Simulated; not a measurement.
# TaO4BrHg2, r2SCAN: a self-consistent calculation at fixed positions

Program: an electronic-structure code (development build), plane waves with its own PAW datasets. The cell is a known structure type with other elements put in, at an estimated volume, with no exact symmetry. It was generated, and needn't be a real material.

## Input

Lengths are in Å, energies in eV and positions fractional. Keys for the starting density, mixing and convergence are left out.

```yaml
crystal:
  lattice:
    - [3.70846875, 0.00023035, -0.00020711]
    - [0.00023035, 3.71056411, 0.00029703]
    - [-0.00048797, 0.00070216, 8.74517123]
  atoms:
    - { symbol: Ta, position: [0.014369, 0.02706, 0.002982] }
    - { symbol: O, position: [0.494293, 0.973779, 0.838284] }
    - { symbol: O, position: [0.006102, 0.489703, 0.858678] }
    - { symbol: O, position: [0.455451, 0.9878, 0.157803] }
    - { symbol: O, position: [0.009847, 0.516874, 0.136734] }
    - { symbol: Br, position: [0.995685, 0.01211, 0.506787] }
    - { symbol: Hg, position: [0.480443, 0.473083, 0.742797] }
    - { symbol: Hg, position: [0.481658, 0.456709, 0.271994] }
kpoints:
  mp_grid: { grid: [5, 5, 2], shift: [0.0, 0.0, 0.0] }
magnetization:
  spin_polarized: false
scf:
  occupations: { method: methfessel_paxton, width: 0.0258 }
  lower_state_search: "off"
hamiltonian:
  pseudopotentials: { kind: paw }
  xc: r2scan
basis:
  ecutwfc: 500
```

## Result

- Free energy: -42663.6685 eV per cell, -5332.9586 eV per atom (its zero depends on the PAW datasets)
- Energy extrapolated to zero smearing: -42663.6685 eV per cell
- Valence electrons: 84
- k-points at the start of the run: 26
- Spin: not polarised

Electrons near each atom are the smooth valence density's integral over a sphere (radii in Å: Ta 1.40, O 0.95, Br 1.40, Hg 1.40). The spheres may overlap, only waves up to 11 Å⁻¹ are summed, and the values aren't ionic charges.

| Atom | Electrons |
|---|---|
| Ta 1 | 10.81 |
| O 2 | 5.75 |
| O 3 | 5.77 |
| O 4 | 5.75 |
| O 5 | 5.74 |
| Br 6 | 6.04 |
| Hg 7 | 18.93 |
| Hg 8 | 18.72 |

Long-wave Fourier components of the smooth valence density, as its integral over the cell times exp(-iG·r), in electrons:

| h k l | d, Å | Re | Im |
|---|---|---|---|
| 0 0 1 | 8.745 | 15.6 | 0.41 |
| 0 0 2 | 4.373 | -23.6 | 1.96 |
| 0 1 0 | 3.711 | -16.7 | -6.54 |
| 1 0 0 | 3.708 | -16.7 | -6.10 |
| 0 1 1 | 3.416 | 3.87 | -0.05 |
| 0 1 -1 | 3.416 | 6.02 | 0.91 |
| 1 0 -1 | 3.414 | 8.24 | -1.39 |
| 1 0 1 | 3.414 | 6.32 | -1.82 |
| 0 0 3 | 2.915 | -6.33 | -1.59 |
| 0 1 2 | 2.829 | 30.1 | 0.85 |
| 0 1 -2 | 2.829 | 27.9 | 6.01 |
| 1 0 -2 | 2.828 | 34.5 | 5.58 |
| 1 0 2 | 2.828 | 32.8 | 0.21 |
| 1 1 0 | 2.623 | 12.2 | 4.14 |

This state isn't known to be the ground state.
